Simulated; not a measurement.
# Ge3Y3Mg3, a composed functional: a self-consistent calculation at fixed positions

Program: an electronic-structure code (development build), plane waves with its own PAW datasets. The cell is a known structure type with other elements put in, then strained and with its atoms displaced. It was generated, and needn't be a real material.

## Input

Lengths are in Å, energies in eV and positions fractional. Keys for the starting density, mixing and convergence are left out.

```yaml
crystal:
  lattice:
    - [3.491806, 6.065395, 0.00245]
    - [-3.820388, 6.255101, -0.057886]
    - [0.03697, -0.019611, 4.309906]
  atoms:
    - { symbol: Ge, position: [0.358537, 0.306539, 0.427012] }
    - { symbol: Ge, position: [0.675525, 0.695144, 0.496446] }
    - { symbol: "Y", position: [0.505257, 0.469756, 0.942198] }
    - { symbol: "Y", position: [0.427519, 0.046922, 0.951405] }
    - { symbol: "Y", position: [0.004335, 0.559553, 0.977923] }
    - { symbol: Ge, position: [0.974574, 0.02052, 0.039041] }
    - { symbol: Mg, position: [0.19142, 0.813754, 0.536851] }
    - { symbol: Mg, position: [0.731925, 0.046161, 0.481251] }
    - { symbol: Mg, position: [0.001128, 0.219702, 0.492862] }
kpoints:
  mp_grid: { grid: [3, 3, 4], shift: [0.0, 0.0, 0.0] }
magnetization:
  spin_polarized: false
scf:
  occupations: { method: gaussian, width: 0.2018 }
  lower_state_search: "off"
hamiltonian:
  pseudopotentials: { kind: paw }
  xc: { exchange: r2scan, correlation: pbe }
basis:
  ecutwfc: 500
```

## Result

- Free energy: -30267.3595 eV per cell, -3363.0399 eV per atom (its zero depends on the PAW datasets)
- Energy extrapolated to zero smearing: -30267.2999 eV per cell
- Valence electrons: 105
- k-points at the start of the run: 19
- Spin: not polarised

Electrons near each atom are the smooth valence density's integral over a sphere (radii in Å: Ge 1.40, Y 1.40, Mg 1.40). The spheres may overlap, only waves up to 11 Å⁻¹ are summed, and the values aren't ionic charges.

| Atom | Electrons |
|---|---|
| Ge 1 | 13.33 |
| Ge 2 | 13.01 |
| Y 3 | 8.86 |
| Y 4 | 8.97 |
| Y 5 | 8.84 |
| Ge 6 | 13.16 |
| Mg 7 | 9.09 |
| Mg 8 | 9.28 |
| Mg 9 | 9.12 |

Long-wave Fourier components of the smooth valence density, as its integral over the cell times exp(-iG·r), in electrons:

| h k l | d, Å | Re | Im |
|---|---|---|---|
| 0 1 0 | 6.431 | 9.15 | -5.77 |
| 1 1 0 | 6.154 | 1.41 | 5.28 |
| 1 0 0 | 6.141 | 1.89 | 0.11 |
| 0 0 1 | 4.309 | -14.0 | -1.81 |
| 1 2 0 | 3.660 | 23.2 | 1.70 |
| 1 -1 0 | 3.652 | 20.0 | 2.15 |
| 0 1 -1 | 3.612 | 5.97 | 2.18 |
| 0 1 1 | 3.549 | -6.34 | -2.48 |
| 1 1 -1 | 3.544 | 2.42 | 1.44 |
| 1 0 1 | 3.544 | 6.96 | -5.71 |
| 1 1 1 | 3.516 | 10.8 | 3.53 |
| 1 0 -1 | 3.512 | 6.37 | -1.45 |
| 2 1 0 | 3.499 | 20.9 | -11.4 |
| 0 2 0 | 3.215 | 2.49 | -8.87 |

This state isn't known to be the ground state.
